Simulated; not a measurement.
# Sc2Ce2Si2, PBE: a self-consistent calculation at fixed positions

Program: an electronic-structure code (development build), plane waves with its own PAW datasets. The cell is disordered. It was generated, and needn't be a real material.

## Input

Lengths are in Å, energies in eV and positions fractional. Keys for the starting density, mixing and convergence are left out.

```yaml
crystal:
  lattice:
    - [5.228309, -0.428056, -0.820181]
    - [-0.112399, 5.254514, -0.666119]
    - [-0.399956, -0.276898, 5.639628]
  atoms:
    - { symbol: Sc, position: [0.195876, 0.251866, 0.187441] }
    - { symbol: Sc, position: [0.217274, 0.797254, 0.798203] }
    - { symbol: Ce, position: [0.874823, 0.735842, 0.245906] }
    - { symbol: Ce, position: [0.53832, 0.314636, 0.741649] }
    - { symbol: Si, position: [0.029459, 0.296243, 0.709993] }
    - { symbol: Si, position: [0.415303, 0.857107, 0.377122] }
kpoints:
  mp_grid: { grid: [4, 4, 4], shift: [0.0, 0.0, 0.0] }
magnetization:
  spin_polarized: false
scf:
  occupations: { method: fermi_dirac }
  lower_state_search: "off"
hamiltonian:
  pseudopotentials: { kind: paw }
  xc: pbe
basis:
  ecutwfc: 420
```

## Result

- Free energy: -18694.0878 eV per cell, -3115.6813 eV per atom (its zero depends on the PAW datasets)
- Energy extrapolated to zero smearing: -18693.8054 eV per cell
- Valence electrons: 54
- k-points at the start of the run: 36
- Spin: not polarised

Electrons near each atom are the smooth valence density's integral over a sphere (radii in Å: Sc 1.40, Ce 1.40, Si 1.40). The spheres may overlap, only waves up to 11 Å⁻¹ are summed, and the values aren't ionic charges.

| Atom | Electrons |
|---|---|
| Sc 1 | 9.57 |
| Sc 2 | 9.57 |
| Ce 3 | 9.45 |
| Ce 4 | 9.56 |
| Si 5 | 3.45 |
| Si 6 | 3.38 |

Long-wave Fourier components of the smooth valence density, as its integral over the cell times exp(-iG·r), in electrons:

| h k l | d, Å | Re | Im |
|---|---|---|---|
| 0 0 1 | 5.416 | 3.20 | 1.07 |
| 0 1 0 | 5.178 | -0.60 | -0.27 |
| 1 0 0 | 5.140 | 2.81 | -10.8 |
| 1 0 -1 | 4.270 | -0.61 | 5.16 |
| 0 1 -1 | 4.173 | -2.17 | 0.46 |
| 1 -1 0 | 3.898 | 3.66 | -9.89 |
| 1 1 0 | 3.441 | -1.55 | 2.30 |
| 0 1 1 | 3.423 | 0.32 | -1.66 |
| 1 1 -1 | 3.380 | 1.70 | -19.3 |
| 1 0 1 | 3.351 | 5.01 | -11.4 |
| 1 -1 -1 | 3.215 | -3.59 | 12.4 |
| 1 -1 1 | 3.115 | 6.75 | -13.2 |
| 0 0 2 | 2.708 | -17.0 | -0.94 |
| 1 0 -2 | 2.672 | -1.87 | 6.26 |

This state isn't known to be the ground state.
